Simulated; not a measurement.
# Ti2O4, a composed functional: a self-consistent calculation at fixed positions

Program: an electronic-structure code (development build), plane waves with its own PAW datasets. The cell is strained, with displaced atoms. It was generated, and needn't be a real material.

## Input

Lengths are in Å, energies in eV and positions fractional. Keys for the starting density, mixing and convergence are left out.

```yaml
crystal:
  lattice:
    - [-1.920942, 1.84866948, 4.87819755]
    - [1.87970964, -1.9471845, 4.90096605]
    - [1.92505806, 1.95130056, -4.91735494]
  atoms:
    - { symbol: Ti, position: [0.02703748, 0.99090707, 0.01225101], spin: 1.0 }
    - { symbol: Ti, position: [0.7287294, 0.24499708, 0.4842937], spin: 1.0 }
    - { symbol: O, position: [0.19500699, 0.16965748, 0.00551334] }
    - { symbol: O, position: [0.92827655, 0.42193877, 0.51324635] }
    - { symbol: O, position: [0.57969526, 0.05314389, 0.47891968] }
    - { symbol: O, position: [0.83409652, 0.82909422, 0.02119375] }
kpoints:
  mp_grid: { grid: [3, 3, 4], shift: [0, 0, 0] }
magnetization:
  spin_polarized: true
scf:
  occupations: { method: fermi_dirac }
hamiltonian:
  pseudopotentials: { kind: paw }
  xc: { exchange: pbe, correlation: pbe, exx: { coeff: 0.102 } }
basis:
  ecutwfc: 420
```

## Result

The hybrid ran on the mesh above. Its free energy and density were then corrected to a 5×5×7 mesh, by adding the change that a PBE run showed between the two meshes.

- Free energy: -7272.6415 eV per cell, -1212.1069 eV per atom (its zero depends on the PAW datasets)
- Valence electrons: 48
- k-points at the start of the run: 19
- Spin: collinear, with every site's spin moment under 0.01 μB

Electrons near each atom are the smooth valence density's integral over a sphere (radii in Å: Ti 1.40, O 0.95). The spheres may overlap, only waves up to 11 Å⁻¹ are summed, and the values aren't ionic charges.

| Atom | Electrons |
|---|---|
| Ti 1 | 12.42 |
| Ti 2 | 13.18 |
| O 3 | 5.91 |
| O 4 | 5.88 |
| O 5 | 5.96 |
| O 6 | 5.84 |

Long-wave Fourier components of the smooth valence density, as its integral over the cell times exp(-iG·r), in electrons:

| h k l | d, Å | Re | Im |
|---|---|---|---|
| 1 1 -1 | 4.889 | -0.99 | -0.72 |
| 0 1 -1 | 3.566 | 12.6 | 14.4 |
| 1 0 -1 | 3.556 | 11.7 | -14.3 |
| 0 1 0 | 3.535 | 13.3 | -11.5 |
| 1 0 0 | 3.517 | 11.0 | 10.7 |
| 0 0 1 | 2.691 | 0.01 | -2.09 |
| 1 -1 0 | 2.686 | -0.14 | -2.12 |
| 1 2 -2 | 2.499 | -2.26 | 1.72 |
| 2 1 -2 | 2.486 | -2.34 | -2.57 |
| 1 2 -1 | 2.465 | -1.49 | -1.58 |
| 2 1 -1 | 2.449 | -0.50 | 1.37 |
| 2 2 -2 | 2.444 | 7.04 | 0.20 |
| 1 1 -2 | 2.378 | 3.35 | -0.37 |
| 0 2 -1 | 2.362 | 2.82 | -0.09 |

This state isn't known to be the ground state.
